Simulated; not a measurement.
# F6Cd2TiCu4Er, PBE: a self-consistent calculation at fixed positions

Program: an electronic-structure code (development build), plane waves with its own PAW datasets. The cell is a stack of two films. It was generated, and needn't be a real material.

## Input

Lengths are in Å, energies in eV and positions fractional. Keys for the starting density, mixing and convergence are left out.

```yaml
crystal:
  lattice:
    - [5.261281, 0.067257, -0.02713]
    - [2.572393, -4.441422, -0.046752]
    - [-0.0485, 0.068505, 9.473471]
  atoms:
    - { symbol: F, position: [0.028952, 0.336303, 0.149287] }
    - { symbol: F, position: [0.29067, 0.72989, 0.148783] }
    - { symbol: F, position: [0.68836, 0.076429, 0.165945] }
    - { symbol: F, position: [0.246399, 0.094015, 0.470577] }
    - { symbol: F, position: [0.059529, 0.676845, 0.471455] }
    - { symbol: F, position: [0.676064, 0.326803, 0.502942] }
    - { symbol: Cd, position: [0.021479, 0.056456, 0.046562] }
    - { symbol: Ti, position: [0.695743, 0.743003, 0.312079] }
    - { symbol: Cd, position: [0.817339, 0.788037, 0.887757] }
    - { symbol: Cu, position: [0.955914, 0.973474, 0.624533] }
    - { symbol: Cu, position: [0.452338, 0.98622, 0.609845] }
    - { symbol: Cu, position: [0.986202, 0.481957, 0.625924] }
    - { symbol: Cu, position: [0.175432, 0.121761, 0.854527] }
    - { symbol: Er, position: [0.462875, 0.484326, 0.766119] }
kpoints:
  mp_grid: { grid: [4, 4, 2], shift: [0.0, 0.0, 0.0] }
magnetization:
  spin_polarized: false
scf:
  occupations: { method: fermi_dirac }
  lower_state_search: "off"
hamiltonian:
  pseudopotentials: { kind: paw }
  xc: pbe
basis:
  ecutwfc: 420
```

## Result

- Free energy: -62439.8394 eV per cell, -4459.9885 eV per atom (its zero depends on the PAW datasets)
- Energy extrapolated to zero smearing: -62439.3720 eV per cell
- Valence electrons: 192
- k-points at the start of the run: 20
- Spin: not polarised

Electrons near each atom are the smooth valence density's integral over a sphere (radii in Å: F 0.96, Cd 1.40, Ti 1.40, Cu 1.40, Er 1.40). The spheres may overlap, only waves up to 11 Å⁻¹ are summed, and the values aren't ionic charges.

| Atom | Electrons |
|---|---|
| F 1 | 6.85 |
| F 2 | 6.75 |
| F 3 | 6.69 |
| F 4 | 6.83 |
| F 5 | 6.71 |
| F 6 | 6.64 |
| Cd 7 | 20.22 |
| Ti 8 | 10.20 |
| Cd 9 | 18.78 |
| Cu 10 | 18.76 |
| Cu 11 | 19.62 |
| Cu 12 | 18.70 |
| Cu 13 | 18.85 |
| Er 14 | 19.99 |

Long-wave Fourier components of the smooth valence density, as its integral over the cell times exp(-iG·r), in electrons:

| h k l | d, Å | Re | Im |
|---|---|---|---|
| 0 0 1 | 9.472 | -6.96 | 50.3 |
| 0 0 2 | 4.736 | 2.09 | -29.9 |
| 1 0 0 | 4.587 | 32.6 | -1.00 |
| 1 1 0 | 4.484 | -6.59 | -11.9 |
| 0 1 0 | 4.474 | 30.8 | 2.79 |
| 1 0 -1 | 4.131 | 2.59 | -4.22 |
| 1 0 1 | 4.125 | 21.4 | -0.76 |
| 1 1 -1 | 4.079 | 19.2 | -1.99 |
| 0 1 -1 | 4.069 | 7.05 | -2.24 |
| 1 1 1 | 4.027 | 14.9 | -10.7 |
| 0 1 1 | 4.022 | 15.2 | -3.87 |
| 1 0 -2 | 3.297 | 29.6 | 14.2 |
| 1 0 2 | 3.292 | 24.1 | -16.8 |
| 1 1 -2 | 3.283 | -0.61 | 8.06 |

This state isn't known to be the ground state.
